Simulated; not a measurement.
# Yb2C2N6H6, a composed functional: a self-consistent calculation at fixed positions

Program: an electronic-structure code (development build), plane waves with its own PAW datasets. The cell is strained, with displaced atoms. It was generated, and needn't be a real material.

## Input

Lengths are in Å, energies in eV and positions fractional. Keys for the starting density, mixing and convergence are left out.

```yaml
crystal:
  lattice:
    - [2.66135, 4.665154, -0.066494]
    - [-2.687426, 4.680203, -0.046404]
    - [-0.025478, -0.082665, 6.826943]
  atoms:
    - { symbol: Yb, position: [0.966766, 0.015564, 0.002985] }
    - { symbol: Yb, position: [0.964656, 0.003971, 0.497901] }
    - { symbol: C, position: [0.337177, 0.319682, 0.256279] }
    - { symbol: C, position: [0.66181, 0.664105, 0.770878] }
    - { symbol: "N", position: [0.324793, 0.084345, 0.261286] }
    - { symbol: "N", position: [0.925045, 0.389714, 0.746755] }
    - { symbol: "N", position: [0.621415, 0.332818, 0.23522] }
    - { symbol: "N", position: [0.682468, 0.917232, 0.769199] }
    - { symbol: "N", position: [0.081094, 0.626019, 0.246253] }
    - { symbol: "N", position: [0.433209, 0.640447, 0.768784] }
    - { symbol: H, position: [0.530938, 0.902806, 0.242076] }
    - { symbol: H, position: [0.088679, 0.480734, 0.749228] }
    - { symbol: H, position: [0.584155, 0.516341, 0.248438] }
    - { symbol: H, position: [0.483521, 0.072628, 0.75391] }
    - { symbol: H, position: [0.907567, 0.565753, 0.261593] }
    - { symbol: H, position: [0.416811, 0.463982, 0.746107] }
kpoints:
  mp_grid: { grid: [4, 4, 3], shift: [0.0, 0.0, 0.5] }
magnetization:
  spin_polarized: false
scf:
  occupations: { method: gaussian, width: 0.073 }
  lower_state_search: "off"
hamiltonian:
  pseudopotentials: { kind: paw }
  xc: { exchange: { b88: 0.48, pbe: 0.52 }, correlation: lyp }
basis:
  ecutwfc: 420
```

## Result

- Free energy: -30513.4175 eV per cell, -1907.0886 eV per atom (its zero depends on the PAW datasets)
- Energy extrapolated to zero smearing: -30513.4159 eV per cell
- Valence electrons: 92
- k-points at the start of the run: 26
- Spin: not polarised

Electrons near each atom are the smooth valence density's integral over a sphere (radii in Å: Yb 1.40, C 1.06, N 1.02, H 0.66). The spheres may overlap, only waves up to 11 Å⁻¹ are summed, and the values aren't ionic charges.

| Atom | Electrons |
|---|---|
| Yb 1 | 22.10 |
| Yb 2 | 22.05 |
| C 3 | 4.56 |
| C 4 | 4.98 |
| N 5 | 5.40 |
| N 6 | 5.09 |
| N 7 | 5.27 |
| N 8 | 5.37 |
| N 9 | 5.06 |
| N 10 | 5.47 |
| H 11 | 0.91 |
| H 12 | 0.73 |
| H 13 | 1.21 |
| H 14 | 1.07 |
| H 15 | 0.80 |
| H 16 | 0.98 |

Long-wave Fourier components of the smooth valence density, as its integral over the cell times exp(-iG·r), in electrons:

| h k l | d, Å | Re | Im |
|---|---|---|---|
| 0 0 1 | 6.825 | 1.58 | -0.72 |
| 1 1 0 | 4.672 | 33.0 | 5.89 |
| 0 1 0 | 4.653 | 31.7 | -2.54 |
| 1 0 0 | 4.630 | 31.3 | 9.80 |
| 1 1 -1 | 3.899 | -8.17 | -0.34 |
| 1 0 -1 | 3.865 | 8.43 | 1.90 |
| 0 1 -1 | 3.855 | 8.28 | 1.13 |
| 0 1 1 | 3.835 | -9.12 | -1.99 |
| 1 1 1 | 3.812 | 9.69 | -2.55 |
| 1 0 1 | 3.799 | -10.2 | -0.30 |
| 0 0 2 | 3.413 | 4.53 | 1.94 |
| 1 1 -2 | 2.788 | 35.1 | 6.40 |
| 1 0 -2 | 2.772 | 35.8 | 7.36 |
| 0 1 -2 | 2.759 | 38.4 | -2.37 |

This state isn't known to be the ground state.
